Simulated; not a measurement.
# Hf4Au2, r2SCAN: a self-consistent calculation at fixed positions

Program: an electronic-structure code (development build), plane waves with its own PAW datasets. The cell is a crystal's, with a point defect. It was generated, and needn't be a real material.

## Input

Lengths are in Å, energies in eV and positions fractional. Keys for the starting density, mixing and convergence are left out.

```yaml
crystal:
  lattice:
    - [-1.686866, 1.808003, 5.858029]
    - [3.243717, -0.006632, -0.034348]
    - [-0.013263, 6.422799, 0.221584]
  atoms:
    - { symbol: Hf, position: [0.678948, 0.3524, 0.335946] }
    - { symbol: Hf, position: [0.656612, 0.364663, 0.861134] }
    - { symbol: Au, position: [0.307557, 0.665125, 0.158102] }
    - { symbol: Hf, position: [0.321007, 0.713053, 0.705309] }
    - { symbol: Hf, position: [0.006447, 0.021099, 0.005377] }
    - { symbol: Au, position: [0.999508, 0.026038, 0.503199] }
kpoints:
  mp_grid: { grid: [3, 6, 3], shift: [0.0, 0.5, 0.5] }
magnetization:
  spin_polarized: false
scf:
  occupations: { method: gaussian, width: 0.1949 }
  lower_state_search: "off"
hamiltonian:
  pseudopotentials: { kind: paw }
  xc: r2scan
basis:
  ecutwfc: 500
```

## Result

- Free energy: -89259.5936 eV per cell, -14876.5989 eV per atom (its zero depends on the PAW datasets)
- Energy extrapolated to zero smearing: -89259.5412 eV per cell
- Valence electrons: 142
- k-points at the start of the run: 27
- Spin: not polarised

Electrons near each atom are the smooth valence density's integral over a sphere (radii in Å: Hf 1.40, Au 1.40). The spheres may overlap, only waves up to 11 Å⁻¹ are summed, and the values aren't ionic charges.

| Atom | Electrons |
|---|---|
| Hf 1 | 23.97 |
| Hf 2 | 23.99 |
| Au 3 | 18.00 |
| Hf 4 | 24.14 |
| Hf 5 | 24.27 |
| Au 6 | 17.90 |

Long-wave Fourier components of the smooth valence density, as the integral over the cell of the density times exp(-iG·r), in electrons:

| h k l | d, Å | Re | Im |
|---|---|---|---|
| 0 0 1 | 6.071 | 12.2 | 5.73 |
| 1 0 0 | 5.774 | 1.15 | 2.75 |
| 1 0 1 | 5.102 | 12.7 | -8.06 |
| 1 0 -1 | 3.631 | -5.90 | 4.00 |
| 1 0 2 | 3.145 | -4.15 | -2.71 |
| 1 -1 0 | 3.140 | -4.57 | -8.66 |
| 0 1 0 | 3.105 | -2.99 | -4.15 |
| 0 0 2 | 3.036 | -1.51 | 10.8 |
| 2 0 1 | 3.019 | -0.81 | -3.50 |
| 1 -1 1 | 2.893 | 3.50 | -4.97 |
| 2 0 0 | 2.887 | -8.05 | -9.35 |
| 0 1 1 | 2.872 | -7.96 | 0.06 |
| 1 -1 -1 | 2.695 | 9.60 | 2.45 |
| 0 1 -1 | 2.668 | 10.9 | -1.66 |

This state isn't known to be the ground state.
